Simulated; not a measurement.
# Te4Se2La2, LDA with spin-orbit coupling: a self-consistent calculation at fixed positions

Program: an electronic-structure code (development build), plane waves with its own PAW datasets. The cell matches entry 1536486 of the Crystallography Open Database, at 0.997 times its volume per atom.

## Input

Lengths are in Å, energies in eV and positions fractional. Keys for the starting density, mixing and convergence are left out.

```yaml
crystal:
  lattice:
    - [4.304556, 0.0, 0.0]
    - [2.152278, -12.727359, 0.0]
    - [0.0, 0.0, -4.316543]
  atoms:
    - { symbol: Te, position: [0.92836, 0.14328, 0.75] }
    - { symbol: Te, position: [0.07164, 0.85672, 0.25] }
    - { symbol: Te, position: [0.57182, 0.85636, 0.75] }
    - { symbol: Te, position: [0.42818, 0.14364, 0.25] }
    - { symbol: Se, position: [0.29663, 0.40674, 0.75] }
    - { symbol: Se, position: [0.70337, 0.59326, 0.25] }
    - { symbol: La, position: [0.17668, 0.64664, 0.75] }
    - { symbol: La, position: [0.82332, 0.35336, 0.25] }
kpoints:
  mp_grid: { grid: [4, 2, 4], shift: [0.5, 0.5, 0.0] }
magnetization:
  noncollinear: true
  spin_orbit: true
scf:
  occupations: { method: cold, width: 0.0148 }
hamiltonian:
  pseudopotentials: { kind: paw_fr }
  xc: lda
basis:
  ecutwfc: 420
```

## Result

- Free energy: -50258.6955 eV per cell, -6282.3369 eV per atom (its zero depends on the PAW datasets)
- Energy extrapolated to zero smearing: -50258.6953 eV per cell
- Valence electrons: 118
- k-points at the start of the run: 12
- Spin: spinor wavefunctions, with every site's spin moment under 0.01 μB

Electrons near each atom are the smooth valence density's integral over a sphere (radii in Å: Te 1.40, Se 1.40, La 1.40). The spheres may overlap, only waves up to 11 Å⁻¹ are summed, and the values aren't ionic charges.

| Atom | Electrons |
|---|---|
| Te 1 | 14.06 |
| Te 2 | 14.06 |
| Te 3 | 14.07 |
| Te 4 | 14.07 |
| Se 5 | 15.08 |
| Se 6 | 15.08 |
| La 7 | 8.15 |
| La 8 | 8.15 |

Long-wave Fourier components of the smooth valence density, as the integral over the cell of the density times exp(-iG·r), in electrons:

| h k l | d, Å | Re | Im |
|---|---|---|---|
| 0 1 0 | 12.727 | -0.13 | 0.00 |
| 0 2 0 | 6.364 | -5.98 | 0.00 |
| 1 0 0 | 4.244 | -1.99 | 0.00 |
| 1 1 0 | 4.244 | -1.99 | 0.00 |
| 0 3 0 | 4.242 | -26.4 | 0.00 |
| 0 1 1 | 4.088 | 4.63 | 0.00 |
| 0 1 -1 | 4.088 | -4.63 | 0.00 |
| 1 2 0 | 3.839 | 8.34 | 0.00 |
| 1 -1 0 | 3.839 | 8.34 | 0.00 |
| 0 2 1 | 3.572 | -12.4 | 0.00 |
| 0 2 -1 | 3.572 | 12.4 | 0.00 |
| 1 3 0 | 3.287 | -16.1 | 0.00 |
| 1 -2 0 | 3.287 | -16.1 | 0.00 |
| 0 4 0 | 3.182 | -58.0 | 0.00 |

This state isn't known to be the ground state.
